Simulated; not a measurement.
# Sr4H8, PBE: a self-consistent calculation at fixed positions

Program: an electronic-structure code (development build), plane waves with its own PAW datasets. The cell matches entry 1010560 of the Crystallography Open Database, at 1.048 times its volume per atom.

## Input

Lengths are in Å, energies in eV and positions fractional. Keys for the starting density, mixing and convergence are left out.

```yaml
crystal:
  lattice:
    - [6.464579, 0.0, 0.0]
    - [0.0, 7.459051, 0.0]
    - [0.0, 0.0, 3.936242]
  atoms:
    - { symbol: Sr, position: [0.01, 0.11, 0.25] }
    - { symbol: Sr, position: [0.99, 0.89, 0.75] }
    - { symbol: Sr, position: [0.51, 0.39, 0.25] }
    - { symbol: Sr, position: [0.49, 0.61, 0.75] }
    - { symbol: H, position: [0.01, 0.43, 0.25] }
    - { symbol: H, position: [0.99, 0.57, 0.75] }
    - { symbol: H, position: [0.51, 0.07, 0.25] }
    - { symbol: H, position: [0.49, 0.93, 0.75] }
    - { symbol: H, position: [0.246, 0.742, 0.25] }
    - { symbol: H, position: [0.754, 0.258, 0.75] }
    - { symbol: H, position: [0.746, 0.758, 0.25] }
    - { symbol: H, position: [0.254, 0.242, 0.75] }
kpoints:
  mp_grid: { grid: [3, 3, 5], shift: [0.5, 0.5, 0.5] }
magnetization:
  spin_polarized: false
scf:
  occupations: { method: fermi_dirac }
  lower_state_search: "off"
hamiltonian:
  pseudopotentials: { kind: paw }
  xc: pbe
basis:
  ecutwfc: 420
```

## Result

- Free energy: -14294.7628 eV per cell, -1191.2302 eV per atom (its zero depends on the PAW datasets)
- Energy extrapolated to zero smearing: -14294.7437 eV per cell
- Valence electrons: 48
- k-points at the start of the run: 12
- Spin: not polarised

Electrons near each atom are the smooth valence density's integral over a sphere (radii in Å: Sr 1.40, H 0.66). The spheres may overlap, only waves up to 11 Å⁻¹ are summed, and the values aren't ionic charges.

| Atom | Electrons |
|---|---|
| Sr 1 | 8.25 |
| Sr 2 | 8.25 |
| Sr 3 | 8.25 |
| Sr 4 | 8.25 |
| H 5 | 0.54 |
| H 6 | 0.54 |
| H 7 | 0.54 |
| H 8 | 0.54 |
| H 9 | 0.57 |
| H 10 | 0.57 |
| H 11 | 0.57 |
| H 12 | 0.57 |

Long-wave Fourier components of the smooth valence density, as its integral over the cell times exp(-iG·r), in electrons:

| h k l | d, Å | Re | Im |
|---|---|---|---|
| 1 1 0 | 4.885 | 18.0 | 0.00 |
| 1 -1 0 | 4.885 | 18.0 | 0.00 |
| 0 2 0 | 3.729 | 3.03 | 0.00 |
| 0 1 1 | 3.481 | -11.7 | 0.00 |
| 0 1 -1 | 3.481 | 11.7 | 0.00 |
| 2 0 0 | 3.232 | 20.4 | 0.00 |
| 1 2 0 | 3.231 | -1.38 | 0.00 |
| 1 -2 0 | 3.231 | 1.38 | 0.00 |
| 1 1 1 | 3.065 | -0.56 | 0.00 |
| 1 1 -1 | 3.065 | 0.56 | 0.00 |
| 1 -1 1 | 3.065 | -0.56 | 0.00 |
| 1 -1 -1 | 3.065 | 0.56 | 0.00 |
| 2 1 0 | 2.966 | -1.56 | 0.00 |
| 2 -1 0 | 2.966 | 1.56 | 0.00 |

This state isn't known to be the ground state.
